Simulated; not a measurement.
# La3Mg3Pd3, PBE: a self-consistent calculation at fixed positions

Program: an electronic-structure code (development build), plane waves with its own PAW datasets. The cell is a known structure type with other elements put in, then strained and with its atoms displaced. It was generated, and needn't be a real material.

## Input

Lengths are in Å, energies in eV and positions fractional. Keys for the starting density, mixing and convergence are left out.

```yaml
crystal:
  lattice:
    - [7.354853, -0.04737, -0.051884]
    - [-3.71845, 6.486118, -0.012775]
    - [-0.02831, -0.024394, 4.04069]
  atoms:
    - { symbol: La, position: [0.561796, 0.994666, 0.967591] }
    - { symbol: La, position: [0.409128, 0.409289, 0.007548] }
    - { symbol: La, position: [0.011793, 0.61455, 0.93203] }
    - { symbol: Mg, position: [0.272728, 0.016667, 0.509687] }
    - { symbol: Mg, position: [0.744296, 0.750293, 0.520425] }
    - { symbol: Mg, position: [0.033963, 0.262405, 0.477225] }
    - { symbol: Pd, position: [0.325966, 0.630227, 0.54515] }
    - { symbol: Pd, position: [0.676048, 0.329262, 0.452456] }
    - { symbol: Pd, position: [0.970812, 0.984642, 0.012967] }
kpoints:
  mp_grid: { grid: [3, 3, 5], shift: [0.0, 0.0, 0.0] }
magnetization:
  spin_polarized: false
scf:
  occupations: { method: fermi_dirac }
  lower_state_search: "off"
hamiltonian:
  pseudopotentials: { kind: paw }
  xc: pbe
basis:
  ecutwfc: 420
```

## Result

- Free energy: -45444.1910 eV per cell, -5049.3546 eV per atom (its zero depends on the PAW datasets)
- Energy extrapolated to zero smearing: -45444.0794 eV per cell
- Valence electrons: 117
- k-points at the start of the run: 23
- Spin: not polarised

Electrons near each atom are the smooth valence density's integral over a sphere (radii in Å: La 1.40, Mg 1.40, Pd 1.40). The spheres may overlap, only waves up to 11 Å⁻¹ are summed, and the values aren't ionic charges.

| Atom | Electrons |
|---|---|
| La 1 | 8.36 |
| La 2 | 8.40 |
| La 3 | 8.36 |
| Mg 4 | 9.18 |
| Mg 5 | 9.18 |
| Mg 6 | 9.19 |
| Pd 7 | 17.55 |
| Pd 8 | 17.41 |
| Pd 9 | 17.39 |

Long-wave Fourier components of the smooth valence density, as its integral over the cell times exp(-iG·r), in electrons:

| h k l | d, Å | Re | Im |
|---|---|---|---|
| 0 1 0 | 6.462 | 0.54 | -0.47 |
| 1 -1 0 | 6.427 | 5.36 | 2.02 |
| 1 0 0 | 6.356 | 1.90 | -0.78 |
| 0 0 1 | 4.040 | -19.4 | 2.48 |
| 1 -2 0 | 3.738 | 23.9 | -11.4 |
| 1 1 0 | 3.696 | 20.7 | 2.44 |
| 2 -1 0 | 3.677 | 28.5 | 6.52 |
| 0 1 -1 | 3.445 | 26.9 | 5.78 |
| 1 0 -1 | 3.438 | 8.03 | 3.59 |
| 1 -1 -1 | 3.430 | 16.8 | 0.75 |
| 1 -1 1 | 3.411 | 8.57 | -3.32 |
| 0 1 1 | 3.407 | 8.10 | 2.74 |
| 1 0 1 | 3.382 | 19.3 | 1.86 |
| 0 2 0 | 3.231 | 4.21 | 0.03 |

This state isn't known to be the ground state.
